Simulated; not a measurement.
# TmGa2Os2, PBE: a self-consistent calculation at fixed positions

Program: an electronic-structure code (development build), plane waves with its own PAW datasets. The cell is a known structure type with other elements put in, then strained and with its atoms displaced. It was generated, and needn't be a real material.

## Input

Lengths are in Å, energies in eV and positions fractional. Keys for the starting density, mixing and convergence are left out.

```yaml
crystal:
  lattice:
    - [0.052139, 4.188925, -0.022498]
    - [4.018887, 0.052139, -0.070489]
    - [2.117947, 2.146843, -4.881837]
  atoms:
    - { symbol: Tm, position: [0.988988, 0.026058, 0.017457] }
    - { symbol: Ga, position: [0.370458, 0.387759, 0.252841] }
    - { symbol: Ga, position: [0.622078, 0.634168, 0.745068] }
    - { symbol: Os, position: [0.738742, 0.276889, 0.500587] }
    - { symbol: Os, position: [0.24638, 0.759255, 0.493233] }
kpoints:
  mp_grid: { grid: [5, 5, 4], shift: [0.5, 0.5, 0.0] }
magnetization:
  spin_polarized: false
scf:
  occupations: { method: fermi_dirac }
  lower_state_search: "off"
hamiltonian:
  pseudopotentials: { kind: paw }
  xc: pbe
basis:
  ecutwfc: 420
```

## Result

- Free energy: -43245.9269 eV per cell, -8649.1854 eV per atom (its zero depends on the PAW datasets)
- Energy extrapolated to zero smearing: -43245.7016 eV per cell
- Valence electrons: 81
- k-points at the start of the run: 51
- Spin: not polarised

Electrons near each atom are the smooth valence density's integral over a sphere (radii in Å: Tm 1.40, Ga 1.40, Os 1.40). The spheres may overlap, only waves up to 11 Å⁻¹ are summed, and the values aren't ionic charges.

| Atom | Electrons |
|---|---|
| Tm 1 | 20.93 |
| Ga 2 | 13.13 |
| Ga 3 | 13.08 |
| Os 4 | 15.18 |
| Os 5 | 15.18 |

Long-wave Fourier components of the smooth valence density, as its integral over the cell times exp(-iG·r), in electrons:

| h k l | d, Å | Re | Im |
|---|---|---|---|
| 0 0 1 | 4.833 | -6.82 | -2.64 |
| 1 0 1 | 3.857 | 3.63 | -1.15 |
| 1 0 0 | 3.829 | 2.81 | 0.87 |
| 0 1 1 | 3.755 | 4.93 | -4.09 |
| 0 1 0 | 3.664 | 1.70 | -1.73 |
| 1 1 1 | 2.936 | 15.5 | -3.02 |
| 1 -1 0 | 2.863 | 15.5 | 2.41 |
| 1 0 2 | 2.566 | 26.7 | -1.66 |
| 0 1 2 | 2.556 | 24.0 | -5.89 |
| 1 1 2 | 2.546 | 27.5 | -4.76 |
| 1 0 -1 | 2.541 | 26.6 | 2.74 |
| 1 -1 -1 | 2.482 | 26.7 | 6.63 |
| 1 1 0 | 2.474 | 28.2 | -2.29 |
| 0 1 -1 | 2.472 | 25.9 | -1.68 |

This state isn't known to be the ground state.
